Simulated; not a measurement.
# NbCrF6, r2SCAN: a self-consistent calculation at fixed positions

Program: an electronic-structure code (development build), plane waves with its own PAW datasets. The cell matches entry 4030623 of the Crystallography Open Database, at 0.988 times its volume per atom.

## Input

Lengths are in Å, energies in eV and positions fractional. Keys for the starting density, mixing and convergence are left out.

```yaml
crystal:
  lattice:
    - [-2.75888324, 2.75888324, 4.20938595]
    - [2.75888324, -2.75888324, 4.20938595]
    - [2.75888324, 2.75888324, -4.20938595]
  atoms:
    - { symbol: Nb, position: [0.0, 0.0, 0.0], spin: 1.0 }
    - { symbol: Cr, position: [0.5, 0.5, 0.0], spin: -3.0 }
    - { symbol: F, position: [0.244, 0.244, 0.488] }
    - { symbol: F, position: [0.244, 0.756, 0.0] }
    - { symbol: F, position: [0.756, 0.756, 0.512] }
    - { symbol: F, position: [0.756, 0.244, 0.0] }
    - { symbol: F, position: [0.216, 0.216, 0.0] }
    - { symbol: F, position: [0.784, 0.784, 0.0] }
kpoints:
  mp_grid: { grid: [4, 4, 5], shift: [0.5, 0.5, 0.0] }
magnetization:
  spin_polarized: true
scf:
  occupations: { method: fermi_dirac, width: 0.0147 }
hamiltonian:
  pseudopotentials: { kind: paw }
  xc: r2scan
basis:
  ecutwfc: 500
```

## Result

- Free energy: -12810.8421 eV per cell, -1601.3553 eV per atom (its zero depends on the PAW datasets)
- Energy extrapolated to zero smearing: -12810.8416 eV per cell
- Valence electrons: 69
- k-points at the start of the run: 26
- Spin: collinear
- Total spin moment of the cell: about -3.0 μB

Electrons near each atom are the smooth valence density's integral over a sphere (radii in Å: Nb 1.40, Cr 1.40, F 0.96). The spheres may overlap, only waves up to 11 Å⁻¹ are summed, and the values aren't ionic charges. The spin moments are the program's own, from other spheres that don't overlap.

| Atom | Electrons | Spin moment, μB |
|---|---|---|
| Nb 1 | 12.86 | 0.38 |
| Cr 2 | 13.27 | -3.13 |
| F 3 | 6.84 | 0.02 |
| F 4 | 6.84 | 0.02 |
| F 5 | 6.84 | 0.02 |
| F 6 | 6.84 | 0.02 |
| F 7 | 6.83 | -0.03 |
| F 8 | 6.83 | -0.03 |

Long-wave Fourier components of the smooth valence density, as its integral over the cell times exp(-iG·r), in electrons:

| h k l | d, Å | Re | Im |
|---|---|---|---|
| 0 1 0 | 4.615 | 1.57 | 0.00 |
| 0 1 -1 | 4.615 | 1.57 | 0.00 |
| 1 0 0 | 4.615 | 1.57 | 0.00 |
| 1 0 -1 | 4.615 | 1.57 | 0.00 |
| 1 1 -1 | 4.209 | 33.4 | 0.00 |
| 0 0 1 | 3.902 | 31.2 | 0.00 |
| 1 -1 0 | 3.902 | 31.2 | 0.00 |
| 0 2 -1 | 2.861 | 5.69 | 0.00 |
| 1 1 0 | 2.861 | 5.69 | 0.00 |
| 1 1 -2 | 2.861 | 5.69 | 0.00 |
| 2 0 -1 | 2.861 | 5.69 | 0.00 |
| 1 -1 1 | 2.759 | 4.52 | 0.00 |
| 1 -1 -1 | 2.759 | 4.52 | 0.00 |
| 1 2 -2 | 2.501 | -7.89 | 0.00 |

This state isn't known to be the ground state.
